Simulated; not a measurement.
# O8Cr2Na6, a composed functional: a self-consistent calculation at fixed positions

Program: an electronic-structure code (development build), plane waves with its own PAW datasets. The cell is a known structure type with other elements put in, at an estimated volume. It was generated, and needn't be a real material.

## Input

Lengths are in Å, energies in eV and positions fractional. Keys for the starting density, mixing and convergence are left out.

```yaml
crystal:
  lattice:
    - [5.595146, 0.0, 0.0]
    - [0.0, 6.381383, 0.0]
    - [-1.826852, 0.0, 5.074267]
  atoms:
    - { symbol: O, position: [0.203, 0.103, 0.0] }
    - { symbol: O, position: [0.797, 0.103, 0.5] }
    - { symbol: O, position: [0.797, 0.897, 0.0] }
    - { symbol: O, position: [0.203, 0.897, 0.5] }
    - { symbol: Cr, position: [0.0, 0.136, 0.25] }
    - { symbol: Cr, position: [0.0, 0.864, 0.75] }
    - { symbol: O, position: [0.232, 0.342, 0.471] }
    - { symbol: O, position: [0.768, 0.342, 0.029] }
    - { symbol: O, position: [0.768, 0.658, 0.529] }
    - { symbol: O, position: [0.232, 0.658, 0.971] }
    - { symbol: Na, position: [0.0, 0.619, 0.25] }
    - { symbol: Na, position: [0.0, 0.381, 0.75] }
    - { symbol: Na, position: [0.5, 0.874, 0.25] }
    - { symbol: Na, position: [0.5, 0.126, 0.75] }
    - { symbol: Na, position: [0.5, 0.394, 0.25] }
    - { symbol: Na, position: [0.5, 0.606, 0.75] }
kpoints:
  mp_grid: { grid: [4, 3, 4], shift: [0.5, 0.5, 0.5] }
magnetization:
  spin_polarized: false
scf:
  occupations: { method: fermi_dirac }
  lower_state_search: "off"
hamiltonian:
  pseudopotentials: { kind: paw }
  xc: { exchange: { b88: 0.41, rpbe: 0.59 }, correlation: pbesol }
basis:
  ecutwfc: 420
```

## Result

- Free energy: -20285.6182 eV per cell, -1267.8511 eV per atom (its zero depends on the PAW datasets)
- Energy extrapolated to zero smearing: -20285.4354 eV per cell
- Valence electrons: 130
- k-points at the start of the run: 16
- Spin: not polarised

Electrons near each atom are the smooth valence density's integral over a sphere (radii in Å: O 0.95, Cr 1.40, Na 1.40). The spheres may overlap, only waves up to 11 Å⁻¹ are summed, and the values aren't ionic charges.

| Atom | Electrons |
|---|---|
| O 1 | 5.60 |
| O 2 | 5.60 |
| O 3 | 5.60 |
| O 4 | 5.60 |
| Cr 5 | 13.76 |
| Cr 6 | 13.76 |
| O 7 | 5.62 |
| O 8 | 5.62 |
| O 9 | 5.62 |
| O 10 | 5.62 |
| Na 11 | 8.66 |
| Na 12 | 8.66 |
| Na 13 | 8.62 |
| Na 14 | 8.62 |
| Na 15 | 8.50 |
| Na 16 | 8.50 |

Long-wave Fourier components of the smooth valence density, as its integral over the cell times exp(-iG·r), in electrons:

| h k l | d, Å | Re | Im |
|---|---|---|---|
| 0 1 0 | 6.381 | 8.64 | 0.00 |
| 1 0 0 | 5.264 | 16.9 | 0.00 |
| 1 1 0 | 4.061 | 7.91 | 0.00 |
| 1 -1 0 | 4.061 | 7.91 | 0.00 |
| 0 1 1 | 3.972 | -7.78 | 0.00 |
| 0 1 -1 | 3.972 | 7.78 | 0.00 |
| 1 1 -1 | 3.673 | 12.4 | 0.00 |
| 1 -1 -1 | 3.673 | -12.4 | 0.00 |
| 0 2 0 | 3.191 | -1.11 | 0.00 |
| 1 1 1 | 2.830 | -1.60 | 0.00 |
| 1 -1 1 | 2.830 | 1.60 | 0.00 |
| 1 2 0 | 2.729 | -3.73 | 0.00 |
| 1 -2 0 | 2.729 | -3.73 | 0.00 |
| 0 2 1 | 2.701 | -1.59 | 0.00 |

This state isn't known to be the ground state.
